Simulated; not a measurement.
# La8N4H4, PBE: a self-consistent calculation at fixed positions

Program: an electronic-structure code (development build), plane waves with its own PAW datasets. The cell is a known structure type with other elements put in, at an estimated volume. It was generated, and needn't be a real material.

## Input

Lengths are in Å, energies in eV and positions fractional. Keys for the starting density, mixing and convergence are left out.

```yaml
crystal:
  lattice:
    - [0.0, 5.369778, 5.369778]
    - [5.369778, 0.0, 5.369778]
    - [5.369778, 5.369778, 0.0]
  atoms:
    - { symbol: La, position: [0.23899, 0.23899, 0.23899] }
    - { symbol: La, position: [0.21697, 0.76101, 0.76101] }
    - { symbol: La, position: [0.23899, 0.23899, 0.78303] }
    - { symbol: La, position: [0.76101, 0.21697, 0.76101] }
    - { symbol: La, position: [0.78303, 0.23899, 0.23899] }
    - { symbol: La, position: [0.76101, 0.76101, 0.76101] }
    - { symbol: La, position: [0.23899, 0.78303, 0.23899] }
    - { symbol: La, position: [0.76101, 0.76101, 0.21697] }
    - { symbol: "N", position: [0.0, 0.0, 0.0] }
    - { symbol: "N", position: [0.5, 0.0, 0.0] }
    - { symbol: "N", position: [0.0, 0.0, 0.5] }
    - { symbol: "N", position: [0.0, 0.5, 0.0] }
    - { symbol: H, position: [0.5, 0.5, 0.5] }
    - { symbol: H, position: [0.0, 0.5, 0.5] }
    - { symbol: H, position: [0.5, 0.5, 0.0] }
    - { symbol: H, position: [0.5, 0.0, 0.5] }
kpoints:
  mp_grid: { grid: [3, 3, 3], shift: [0.0, 0.0, 0.0] }
magnetization:
  spin_polarized: false
scf:
  occupations: { method: gaussian, width: 0.0345 }
  lower_state_search: "off"
hamiltonian:
  pseudopotentials: { kind: paw }
  xc: pbe
basis:
  ecutwfc: 420
```

## Result

- Free energy: -51614.5925 eV per cell, -3225.9120 eV per atom (its zero depends on the PAW datasets)
- Energy extrapolated to zero smearing: -51614.5908 eV per cell
- Valence electrons: 112
- k-points at the start of the run: 4
- Spin: not polarised

Electrons near each atom are the smooth valence density's integral over a sphere (radii in Å: La 1.40, N 1.02, H 0.66). The spheres may overlap, only waves up to 11 Å⁻¹ are summed, and the values aren't ionic charges.

| Atom | Electrons |
|---|---|
| La 1 | 8.31 |
| La 2 | 8.31 |
| La 3 | 8.31 |
| La 4 | 8.31 |
| La 5 | 8.31 |
| La 6 | 8.31 |
| La 7 | 8.31 |
| La 8 | 8.31 |
| N 9 | 4.75 |
| N 10 | 4.75 |
| N 11 | 4.75 |
| N 12 | 4.75 |
| H 13 | 0.61 |
| H 14 | 0.61 |
| H 15 | 0.61 |
| H 16 | 0.61 |

Long-wave Fourier components of the smooth valence density, as its integral over the cell times exp(-iG·r), in electrons:

| h k l | d, Å | Re | Im |
|---|---|---|---|
| 0 0 1 | 6.200 | 14.6 | 0.00 |
| 0 1 0 | 6.200 | 14.6 | 0.00 |
| 1 0 0 | 6.200 | 14.6 | 0.00 |
| 1 1 1 | 6.200 | -14.6 | 0.00 |
| 0 1 -1 | 3.797 | 0.90 | 0.00 |
| 1 0 -1 | 3.797 | 0.90 | 0.00 |
| 1 1 2 | 3.797 | -0.90 | 0.00 |
| 1 2 1 | 3.797 | -0.90 | 0.00 |
| 1 -1 0 | 3.797 | 0.90 | 0.00 |
| 2 1 1 | 3.797 | -0.90 | 0.00 |
| 0 1 2 | 3.238 | 4.52 | 0.00 |
| 0 2 1 | 3.238 | 4.52 | 0.00 |
| 1 0 2 | 3.238 | 4.52 | 0.00 |
| 1 1 -1 | 3.238 | -4.52 | 0.00 |

This state isn't known to be the ground state.
